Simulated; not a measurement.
# Rb2Pb6Ge, PBE: a self-consistent calculation at fixed positions

Program: an electronic-structure code (development build), plane waves with its own PAW datasets. The cell is a known structure type with other elements put in, then strained and with its atoms displaced. It was generated, and needn't be a real material.

## Input

Lengths are in Å, energies in eV and positions fractional. Keys for the starting density, mixing and convergence are left out.

```yaml
crystal:
  lattice:
    - [7.042582, -0.078713, 0.216484]
    - [-3.589458, 6.230676, -0.108328]
    - [0.178172, -8.1e-05, 5.704826]
  atoms:
    - { symbol: Rb, position: [0.329363, 0.66024, 0.701968] }
    - { symbol: Rb, position: [0.662554, 0.334273, 0.29863] }
    - { symbol: Pb, position: [0.145247, 0.859107, 0.204271] }
    - { symbol: Pb, position: [0.141874, 0.285161, 0.213127] }
    - { symbol: Pb, position: [0.712888, 0.855476, 0.211737] }
    - { symbol: Pb, position: [0.859772, 0.144582, 0.780508] }
    - { symbol: Pb, position: [0.286279, 0.147519, 0.789885] }
    - { symbol: Pb, position: [0.857766, 0.715324, 0.793748] }
    - { symbol: Ge, position: [0.000773, 0.99632, 0.000403] }
kpoints:
  mp_grid: { grid: [3, 3, 3], shift: [0.5, 0.5, 0.0] }
magnetization:
  spin_polarized: false
scf:
  occupations: { method: fermi_dirac, width: 0.0715 }
  lower_state_search: "off"
hamiltonian:
  pseudopotentials: { kind: paw }
  xc: pbe
basis:
  ecutwfc: 420
```

## Result

- Free energy: -82247.1458 eV per cell, -9138.5718 eV per atom (its zero depends on the PAW datasets)
- Energy extrapolated to zero smearing: -82247.1147 eV per cell
- Valence electrons: 116
- k-points at the start of the run: 14
- Spin: not polarised

Electrons near each atom are the smooth valence density's integral over a sphere (radii in Å: Rb 1.40, Pb 1.40, Ge 1.40). The spheres may overlap, only waves up to 11 Å⁻¹ are summed, and the values aren't ionic charges.

| Atom | Electrons |
|---|---|
| Rb 1 | 7.52 |
| Rb 2 | 7.52 |
| Pb 3 | 12.49 |
| Pb 4 | 12.48 |
| Pb 5 | 12.61 |
| Pb 6 | 12.37 |
| Pb 7 | 12.64 |
| Pb 8 | 12.56 |
| Ge 9 | 16.30 |

Long-wave Fourier components of the smooth valence density, as its integral over the cell times exp(-iG·r), in electrons:

| h k l | d, Å | Re | Im |
|---|---|---|---|
| 0 1 0 | 6.190 | 29.0 | -0.13 |
| 1 -1 0 | 6.173 | 30.1 | -0.17 |
| 1 0 0 | 6.056 | 29.3 | -0.47 |
| 0 0 1 | 5.697 | 25.0 | 0.08 |
| 1 -1 1 | 4.303 | 19.7 | -1.49 |
| 1 0 1 | 4.266 | 16.4 | -0.01 |
| 0 1 1 | 4.194 | 20.0 | 0.95 |
| 0 1 -1 | 4.190 | 15.7 | 1.63 |
| 1 -1 -1 | 4.078 | 16.3 | -1.56 |
| 1 0 -1 | 4.042 | 19.3 | -1.09 |
| 1 -2 0 | 3.594 | 6.53 | -0.44 |
| 1 1 0 | 3.525 | 6.32 | 0.25 |
| 2 -1 0 | 3.516 | 6.47 | 0.14 |
| 0 2 0 | 3.095 | -15.4 | 0.53 |

This state isn't known to be the ground state.
